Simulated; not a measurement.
# Cu4Mg4O12, PBE: a self-consistent calculation at fixed positions

Program: an electronic-structure code (development build), plane waves with its own PAW datasets. The cell is a known structure type with other elements put in, at an estimated volume. It was generated, and needn't be a real material.

## Input

Lengths are in Å, energies in eV and positions fractional. Keys for the starting density, mixing and convergence are left out.

```yaml
crystal:
  lattice:
    - [5.30305579, 0.0, -5.25093701]
    - [2.6515279, -5.02041321, 0.0]
    - [5.30305579, 0.0, 5.25093701]
  atoms:
    - { symbol: Cu, position: [0.16315, 0.3474, 0.16315], spin: 1.0 }
    - { symbol: Cu, position: [0.66315, 0.3474, 0.66315], spin: 1.0 }
    - { symbol: Cu, position: [0.33685, 0.6526, 0.33685], spin: 1.0 }
    - { symbol: Cu, position: [0.83685, 0.6526, 0.83685], spin: -1.0 }
    - { symbol: Mg, position: [0.34435, 0.6226, 0.84435] }
    - { symbol: Mg, position: [0.84435, 0.6226, 0.34435] }
    - { symbol: Mg, position: [0.15565, 0.3774, 0.65565] }
    - { symbol: Mg, position: [0.65565, 0.3774, 0.15565] }
    - { symbol: O, position: [0.126, 0.5, 0.374] }
    - { symbol: O, position: [0.626, 0.5, 0.874] }
    - { symbol: O, position: [0.124, 0.5, 0.876] }
    - { symbol: O, position: [0.624, 0.5, 0.376] }
    - { symbol: O, position: [0.374, 0.5, 0.126] }
    - { symbol: O, position: [0.874, 0.5, 0.626] }
    - { symbol: O, position: [0.376, 0.5, 0.624] }
    - { symbol: O, position: [0.876, 0.5, 0.124] }
    - { symbol: O, position: [0.25, 0.0, 0.75] }
    - { symbol: O, position: [0.75, 0.0, 0.25] }
    - { symbol: O, position: [0.25, 0.0, 0.25] }
    - { symbol: O, position: [0.75, 0.0, 0.75] }
kpoints:
  mp_grid: { grid: [3, 4, 3], shift: [0.0, 0.0, 0.0] }
magnetization:
  spin_polarized: true
scf:
  occupations: { method: fermi_dirac }
hamiltonian:
  pseudopotentials: { kind: paw }
  xc: pbe
basis:
  ecutwfc: 420
```

## Result

- Free energy: -40992.9461 eV per cell, -2049.6473 eV per atom (its zero depends on the PAW datasets)
- Energy extrapolated to zero smearing: -40992.7401 eV per cell
- Valence electrons: 188
- k-points at the start of the run: 14
- Spin: collinear
- Total spin moment of the cell: about 2.1 μB

Electrons near each atom are the smooth valence density's integral over a sphere (radii in Å: Cu 1.40, Mg 1.40, O 0.95). The spheres may overlap, only waves up to 11 Å⁻¹ are summed, and the values aren't ionic charges. The spin moments are the program's own, from other spheres that don't overlap.

| Atom | Electrons | Spin moment, μB |
|---|---|---|
| Cu 1 | 19.32 | 0.75 |
| Cu 2 | 19.32 | -0.73 |
| Cu 3 | 19.32 | 0.75 |
| Cu 4 | 19.32 | -0.73 |
| Mg 5 | 10.26 | 0.00 |
| Mg 6 | 10.26 | 0.00 |
| Mg 7 | 10.26 | 0.00 |
| Mg 8 | 10.26 | 0.00 |
| O 9 | 5.65 | 0.32 |
| O 10 | 5.65 | -0.27 |
| O 11 | 5.65 | 0.03 |
| O 12 | 5.65 | 0.03 |
| O 13 | 5.65 | 0.32 |
| O 14 | 5.65 | -0.27 |
| O 15 | 5.65 | 0.03 |
| O 16 | 5.65 | 0.03 |
| O 17 | 5.47 | 0.72 |
| O 18 | 5.47 | 0.72 |
| O 19 | 5.59 | 0.74 |
| O 20 | 5.59 | -0.73 |

Long-wave Fourier components of the smooth valence density, as its integral over the cell times exp(-iG·r), in electrons:

| h k l | d, Å | Re | Im |
|---|---|---|---|
| 1 0 -1 | 5.251 | 34.0 | 0.00 |
| 0 1 0 | 5.020 | -85.0 | 0.00 |
| 1 1 1 | 4.689 | -17.9 | 0.00 |
| 1 0 1 | 4.689 | -17.9 | 0.00 |
| 1 1 -1 | 3.629 | -14.1 | 0.00 |
| 1 -1 -1 | 3.629 | -14.1 | 0.00 |
| 0 1 2 | 3.498 | -58.8 | 0.00 |
| 2 1 0 | 3.498 | -58.8 | 0.00 |
| 0 0 2 | 3.498 | -58.8 | 0.00 |
| 2 0 0 | 3.498 | -58.8 | 0.00 |
| 1 2 1 | 2.830 | 29.7 | 0.00 |
| 1 -1 1 | 2.830 | 29.6 | 0.00 |
| 2 1 2 | 2.651 | 64.0 | 0.00 |
| 2 0 -2 | 2.626 | 64.1 | 0.00 |

This state isn't known to be the ground state.
